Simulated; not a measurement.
# Sc4Bi4Mg2, PBE: a self-consistent calculation at fixed positions

Program: an electronic-structure code (development build), plane waves with its own PAW datasets. The cell is a known structure type with other elements put in, at an estimated volume. It was generated, and needn't be a real material.

## Input

Lengths are in Å, energies in eV and positions fractional. Keys for the starting density, mixing and convergence are left out.

```yaml
crystal:
  lattice:
    - [7.757881, 0.0, 0.0]
    - [0.0, 7.757881, 0.0]
    - [0.0, 0.0, 4.245011]
  atoms:
    - { symbol: Sc, position: [0.17314, 0.67314, 0.5] }
    - { symbol: Sc, position: [0.32686, 0.17314, 0.5] }
    - { symbol: Sc, position: [0.82686, 0.32686, 0.5] }
    - { symbol: Sc, position: [0.67314, 0.82686, 0.5] }
    - { symbol: Bi, position: [0.37478, 0.87478, 0.0] }
    - { symbol: Bi, position: [0.12522, 0.37478, 0.0] }
    - { symbol: Bi, position: [0.62522, 0.12522, 0.0] }
    - { symbol: Bi, position: [0.87478, 0.62522, 0.0] }
    - { symbol: Mg, position: [0.0, 0.0, 0.0] }
    - { symbol: Mg, position: [0.5, 0.5, 0.0] }
kpoints:
  mp_grid: { grid: [3, 3, 4], shift: [0.0, 0.0, 0.0] }
magnetization:
  spin_polarized: false
scf:
  occupations: { method: fermi_dirac }
  lower_state_search: "off"
hamiltonian:
  pseudopotentials: { kind: paw }
  xc: pbe
basis:
  ecutwfc: 420
```

## Result

- Free energy: -61979.3245 eV per cell, -6197.9324 eV per atom (its zero depends on the PAW datasets)
- Energy extrapolated to zero smearing: -61979.2181 eV per cell
- Valence electrons: 124
- k-points at the start of the run: 9
- Spin: not polarised

Electrons near each atom are the smooth valence density's integral over a sphere (radii in Å: Sc 1.40, Bi 1.40, Mg 1.40). The spheres may overlap, only waves up to 11 Å⁻¹ are summed, and the values aren't ionic charges.

| Atom | Electrons |
|---|---|
| Sc 1 | 9.43 |
| Sc 2 | 9.43 |
| Sc 3 | 9.43 |
| Sc 4 | 9.43 |
| Bi 5 | 13.09 |
| Bi 6 | 13.09 |
| Bi 7 | 13.09 |
| Bi 8 | 13.09 |
| Mg 9 | 8.83 |
| Mg 10 | 8.83 |

Long-wave Fourier components of the smooth valence density, as its integral over the cell times exp(-iG·r), in electrons:

| h k l | d, Å | Re | Im |
|---|---|---|---|
| 1 1 0 | 5.486 | -14.4 | 0.00 |
| 1 -1 0 | 5.486 | -14.4 | 0.00 |
| 0 0 1 | 4.245 | 26.7 | 0.00 |
| 0 2 0 | 3.879 | -1.74 | 0.00 |
| 2 0 0 | 3.879 | -1.74 | 0.00 |
| 1 2 0 | 3.469 | 5.32 | 0.00 |
| 1 -2 0 | 3.469 | -5.32 | 0.00 |
| 2 1 0 | 3.469 | -5.32 | 0.00 |
| 2 -1 0 | 3.469 | 5.32 | 0.00 |
| 1 1 1 | 3.357 | 2.98 | 0.00 |
| 1 1 -1 | 3.357 | 2.98 | 0.00 |
| 1 -1 1 | 3.357 | 2.98 | 0.00 |
| 1 -1 -1 | 3.357 | 2.98 | 0.00 |
| 0 2 1 | 2.864 | 27.2 | 0.00 |

This state isn't known to be the ground state.
